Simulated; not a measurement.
# Na2Ge2Al2, PBE: a self-consistent calculation at fixed positions

Program: an electronic-structure code (development build), plane waves with its own PAW datasets. The cell is a slab in vacuum. It was generated, and needn't be a real material.

## Input

Lengths are in Å, energies in eV and positions fractional. Keys for the starting density, mixing and convergence are left out.

```yaml
crystal:
  lattice:
    - [7.768401, 0.0, 0.0]
    - [0.125785, -4.137571, 0.0]
    - [0.0, 0.0, 15.849555]
  atoms:
    - { symbol: Na, position: [0.626761, 0.278851, 0.068252] }
    - { symbol: Na, position: [0.383124, 0.790261, 0.177803] }
    - { symbol: Ge, position: [0.216144, 0.261146, 0.056879] }
    - { symbol: Ge, position: [0.848243, 0.817853, 0.187675] }
    - { symbol: Al, position: [0.016252, 0.193594, 0.169994] }
    - { symbol: Al, position: [0.985717, 0.804595, 0.063001] }
kpoints:
  mp_grid: { grid: [3, 4, 1], shift: [0.0, 0.5, 0.0] }
magnetization:
  spin_polarized: false
scf:
  occupations: { method: fermi_dirac, width: 0.0341 }
  lower_state_search: "off"
hamiltonian:
  pseudopotentials: { kind: paw }
  xc: pbe
basis:
  ecutwfc: 420
```

## Result

- Free energy: -12634.3812 eV per cell, -2105.7302 eV per atom (its zero depends on the PAW datasets)
- Energy extrapolated to zero smearing: -12634.3781 eV per cell
- Valence electrons: 52
- k-points at the start of the run: 6
- Spin: not polarised

Electrons near each atom are the smooth valence density's integral over a sphere (radii in Å: Na 1.40, Ge 1.40, Al 1.40). The spheres may overlap, only waves up to 11 Å⁻¹ are summed, and the values aren't ionic charges.

| Atom | Electrons |
|---|---|
| Na 1 | 8.21 |
| Na 2 | 8.21 |
| Ge 3 | 12.87 |
| Ge 4 | 13.23 |
| Al 5 | 2.53 |
| Al 6 | 2.21 |

Long-wave Fourier components of the smooth valence density, as its integral over the cell times exp(-iG·r), in electrons:

| h k l | d, Å | Re | Im |
|---|---|---|---|
| 0 0 1 | 15.850 | 34.0 | -32.7 |
| 0 0 2 | 7.925 | 1.31 | -34.6 |
| 1 0 0 | 7.765 | 3.09 | -1.78 |
| 1 0 1 | 6.973 | 3.45 | -7.77 |
| 1 0 -1 | 6.973 | -2.24 | -2.15 |
| 1 0 2 | 5.546 | -3.57 | -10.1 |
| 1 0 -2 | 5.546 | -2.09 | -8.52 |
| 0 0 3 | 5.283 | -12.2 | -13.6 |
| 1 0 3 | 4.368 | -9.18 | -4.38 |
| 1 0 -3 | 4.368 | 5.34 | -10.6 |
| 0 1 0 | 4.138 | 5.33 | -1.11 |
| 0 1 1 | 4.003 | 9.58 | -15.2 |
| 0 1 -1 | 4.003 | -7.10 | -3.85 |
| 0 0 4 | 3.962 | -2.04 | -0.07 |

This state isn't known to be the ground state.
